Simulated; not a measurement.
# Cl16In4Au2Hg4, a composed functional: a self-consistent calculation at fixed positions

Program: an electronic-structure code (development build), plane waves with its own PAW datasets. The cell is disordered. It was generated, and needn't be a real material.

## Input

Lengths are in Å, energies in eV and positions fractional. Keys for the starting density, mixing and convergence are left out.

```yaml
crystal:
  lattice:
    - [8.693023, -0.71985, 0.679099]
    - [-0.339261, 9.479329, 2.142284]
    - [0.744274, 1.087255, 9.321031]
  atoms:
    - { symbol: Cl, position: [0.326207, 0.119689, 0.232636] }
    - { symbol: Cl, position: [0.108774, 0.949896, 0.765388] }
    - { symbol: Cl, position: [0.774692, 0.875561, 0.430121] }
    - { symbol: Cl, position: [0.63137, 0.586142, 0.467777] }
    - { symbol: In, position: [0.044016, 0.652473, 0.667307] }
    - { symbol: In, position: [0.41247, 0.875452, 0.504158] }
    - { symbol: In, position: [0.341565, 0.218495, 0.518128] }
    - { symbol: In, position: [0.665434, 0.26499, 0.673605] }
    - { symbol: Au, position: [0.80962, 0.721997, 0.952658] }
    - { symbol: Au, position: [0.036639, 0.281958, 0.747539] }
    - { symbol: Cl, position: [0.824654, 0.994809, 0.658486] }
    - { symbol: Cl, position: [0.383752, 0.348481, 0.945269] }
    - { symbol: Cl, position: [0.241524, 0.066847, 0.96953] }
    - { symbol: Cl, position: [0.66528, 0.541094, 0.777132] }
    - { symbol: Hg, position: [0.93464, 0.125337, 0.129351] }
    - { symbol: Hg, position: [0.144197, 0.732686, 0.076975] }
    - { symbol: Hg, position: [0.509265, 0.90739, 0.886077] }
    - { symbol: Hg, position: [0.157849, 0.381233, 0.22912] }
    - { symbol: Cl, position: [0.630604, 0.835965, 0.19088] }
    - { symbol: Cl, position: [0.945044, 0.517796, 0.421825] }
    - { symbol: Cl, position: [0.612071, 0.140056, 0.034292] }
    - { symbol: Cl, position: [0.794177, 0.394713, 0.165295] }
    - { symbol: Cl, position: [0.527195, 0.536427, 0.211638] }
    - { symbol: Cl, position: [0.093249, 0.868771, 0.325963] }
    - { symbol: Cl, position: [0.281202, 0.635706, 0.372761] }
    - { symbol: Cl, position: [0.335005, 0.642026, 0.833225] }
kpoints:
  mp_grid: { grid: [2, 2, 2], shift: [0.5, 0.0, 0.0] }
magnetization:
  spin_polarized: false
scf:
  occupations: { method: fermi_dirac, width: 0.017 }
  lower_state_search: "off"
hamiltonian:
  pseudopotentials: { kind: paw }
  xc: { exchange: { pbe: 0.33, rpw86: 0.67 }, correlation: lyp }
basis:
  ecutwfc: 420
```

## Result

- Free energy: -121756.5861 eV per cell, -4682.9456 eV per atom (its zero depends on the PAW datasets)
- Energy extrapolated to zero smearing: -121756.5710 eV per cell
- Valence electrons: 282
- k-points at the start of the run: 4
- Spin: not polarised

Electrons near each atom are the smooth valence density's integral over a sphere (radii in Å: Cl 1.28, In 1.40, Au 1.40, Hg 1.40). The spheres may overlap, only waves up to 11 Å⁻¹ are summed, and the values aren't ionic charges.

| Atom | Electrons |
|---|---|
| Cl 1 | 6.06 |
| Cl 2 | 6.08 |
| Cl 3 | 6.02 |
| Cl 4 | 5.99 |
| In 5 | 11.16 |
| In 6 | 11.20 |
| In 7 | 11.20 |
| In 8 | 11.18 |
| Au 9 | 17.44 |
| Au 10 | 17.51 |
| Cl 11 | 6.05 |
| Cl 12 | 5.97 |
| Cl 13 | 6.05 |
| Cl 14 | 6.03 |
| Hg 15 | 18.28 |
| Hg 16 | 18.31 |
| Hg 17 | 18.35 |
| Hg 18 | 18.34 |
| Cl 19 | 6.01 |
| Cl 20 | 6.05 |
| Cl 21 | 6.03 |
| Cl 22 | 6.00 |
| Cl 23 | 5.99 |
| Cl 24 | 6.07 |
| Cl 25 | 6.06 |
| Cl 26 | 6.07 |

Long-wave Fourier components of the smooth valence density, as its integral over the cell times exp(-iG·r), in electrons:

| h k l | d, Å | Re | Im |
|---|---|---|---|
| 0 1 0 | 9.074 | 7.11 | 10.5 |
| 0 0 1 | 8.732 | 30.3 | 1.06 |
| 1 0 0 | 8.550 | 19.7 | -13.5 |
| 0 1 1 | 7.788 | 10.7 | 20.0 |
| 1 0 1 | 6.785 | -8.38 | -4.69 |
| 1 -1 0 | 6.772 | -7.69 | 13.3 |
| 1 1 1 | 5.861 | 11.5 | -4.40 |
| 1 1 0 | 5.789 | -20.8 | -6.56 |
| 1 -1 -1 | 5.660 | -8.87 | 18.6 |
| 1 0 -1 | 5.602 | 27.2 | 16.3 |
| 0 1 -1 | 5.421 | 14.4 | 2.08 |
| 1 -1 1 | 5.088 | 14.4 | -4.14 |
| 0 2 1 | 4.760 | -14.5 | -24.3 |
| 0 1 2 | 4.610 | -11.9 | 37.0 |

This state isn't known to be the ground state.
